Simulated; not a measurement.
# Ni6Ir2, PBE: a self-consistent calculation at fixed positions

Program: an electronic-structure code (development build), plane waves with its own PAW datasets. The cell is disordered. It was generated, and needn't be a real material.

## Input

Lengths are in Å, energies in eV and positions fractional. Keys for the starting density, mixing and convergence are left out.

```yaml
crystal:
  lattice:
    - [4.440055, 0.605519, -0.501407]
    - [-0.065464, 4.644531, -0.009746]
    - [-0.418048, -0.083941, 4.73629]
  atoms:
    - { symbol: Ni, position: [0.195981, 0.326927, 0.03311] }
    - { symbol: Ni, position: [0.343577, 0.045234, 0.423665] }
    - { symbol: Ni, position: [0.70301, 0.180494, 0.122918] }
    - { symbol: Ni, position: [0.526802, 0.605932, 0.294684] }
    - { symbol: Ni, position: [0.911181, 0.189133, 0.592166] }
    - { symbol: Ni, position: [0.481641, 0.413059, 0.710785] }
    - { symbol: Ir, position: [0.828573, 0.713632, 0.968931] }
    - { symbol: Ir, position: [0.290137, 0.862248, 0.866301] }
kpoints:
  mp_grid: { grid: [4, 4, 4], shift: [0.5, 0.5, 0.5] }
magnetization:
  spin_polarized: false
scf:
  occupations: { method: fermi_dirac }
  lower_state_search: "off"
hamiltonian:
  pseudopotentials: { kind: paw }
  xc: pbe
basis:
  ecutwfc: 420
```

## Result

- Free energy: -58903.0265 eV per cell, -7362.8783 eV per atom (its zero depends on the PAW datasets)
- Energy extrapolated to zero smearing: -58902.8195 eV per cell
- Valence electrons: 142
- k-points at the start of the run: 32
- Spin: not polarised

Electrons near each atom are the smooth valence density's integral over a sphere (radii in Å: Ni 1.38, Ir 1.40). The spheres may overlap, only waves up to 11 Å⁻¹ are summed, and the values aren't ionic charges.

| Atom | Electrons |
|---|---|
| Ni 1 | 18.60 |
| Ni 2 | 18.15 |
| Ni 3 | 18.33 |
| Ni 4 | 18.30 |
| Ni 5 | 18.01 |
| Ni 6 | 18.48 |
| Ir 7 | 16.43 |
| Ir 8 | 16.63 |

Long-wave Fourier components of the smooth valence density, as its integral over the cell times exp(-iG·r), in electrons:

| h k l | d, Å | Re | Im |
|---|---|---|---|
| 0 0 1 | 4.660 | 13.3 | -0.27 |
| 0 1 0 | 4.611 | 0.07 | -22.7 |
| 1 0 0 | 4.387 | -22.7 | -4.81 |
| 1 0 -1 | 3.568 | 2.07 | -8.09 |
| 1 1 0 | 3.386 | 13.7 | -13.9 |
| 0 1 1 | 3.287 | -9.11 | 5.65 |
| 0 1 -1 | 3.268 | -11.6 | 10.6 |
| 1 -1 0 | 3.004 | 12.2 | 2.15 |
| 1 1 -1 | 2.958 | -11.3 | 10.1 |
| 1 0 1 | 2.917 | 14.6 | 13.0 |
| 1 -1 -1 | 2.703 | -5.74 | -1.35 |
| 1 1 1 | 2.563 | -19.9 | 28.7 |
| 1 -1 1 | 2.378 | 4.87 | 6.18 |
| 0 0 2 | 2.330 | 8.14 | -6.93 |

This state isn't known to be the ground state.
